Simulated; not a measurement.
# Pd2B2Lu, r2SCAN: a self-consistent calculation at fixed positions

Program: an electronic-structure code (development build), plane waves with its own PAW datasets. The cell is a known structure type with other elements put in, at an estimated volume. It was generated, and needn't be a real material.

## Input

Lengths are in Å, energies in eV and positions fractional. Keys for the starting density, mixing and convergence are left out.

```yaml
crystal:
  lattice:
    - [0.0, 3.804823, 0.0]
    - [3.804823, 0.0, 0.0]
    - [1.902411, 1.902411, -4.582722]
  atoms:
    - { symbol: Pd, position: [0.75, 0.25, 0.5] }
    - { symbol: Pd, position: [0.25, 0.75, 0.5] }
    - { symbol: B, position: [0.375, 0.375, 0.25] }
    - { symbol: B, position: [0.625, 0.625, 0.75] }
    - { symbol: Lu, position: [0.0, 0.0, 0.0] }
kpoints:
  mp_grid: { grid: [5, 5, 4], shift: [0.5, 0.5, 0.5] }
magnetization:
  spin_polarized: false
scf:
  occupations: { method: fermi_dirac }
  lower_state_search: "off"
hamiltonian:
  pseudopotentials: { kind: paw }
  xc: r2scan
basis:
  ecutwfc: 500
```

## Result

- Free energy: -29030.1115 eV per cell, -5806.0223 eV per atom (its zero depends on the PAW datasets)
- Energy extrapolated to zero smearing: -29030.0690 eV per cell
- Valence electrons: 67
- k-points at the start of the run: 30
- Spin: not polarised

Electrons near each atom are the smooth valence density's integral over a sphere (radii in Å: Pd 1.40, B 1.15, Lu 1.40). The spheres may overlap, only waves up to 11 Å⁻¹ are summed, and the values aren't ionic charges.

| Atom | Electrons |
|---|---|
| Pd 1 | 17.82 |
| Pd 2 | 17.82 |
| B 3 | 2.77 |
| B 4 | 2.77 |
| Lu 5 | 22.87 |

Long-wave Fourier components of the smooth valence density, as its integral over the cell times exp(-iG·r), in electrons:

| h k l | d, Å | Re | Im |
|---|---|---|---|
| 0 0 1 | 4.583 | -8.73 | 0.00 |
| 0 1 0 | 3.514 | 16.3 | 0.00 |
| 1 0 0 | 3.514 | 16.3 | 0.00 |
| 0 1 1 | 3.514 | 16.3 | 0.00 |
| 1 0 1 | 3.514 | 16.3 | 0.00 |
| 1 -1 0 | 2.690 | -2.97 | 0.00 |
| 1 1 1 | 2.690 | -2.97 | 0.00 |
| 0 1 2 | 2.382 | 15.8 | 0.00 |
| 0 1 -1 | 2.382 | 15.8 | 0.00 |
| 1 0 2 | 2.382 | 15.8 | 0.00 |
| 1 0 -1 | 2.382 | 15.8 | 0.00 |
| 1 1 2 | 2.320 | 32.4 | 0.00 |
| 1 -1 1 | 2.320 | 32.4 | 0.00 |
| 1 -1 -1 | 2.320 | 32.4 | 0.00 |

This state isn't known to be the ground state.
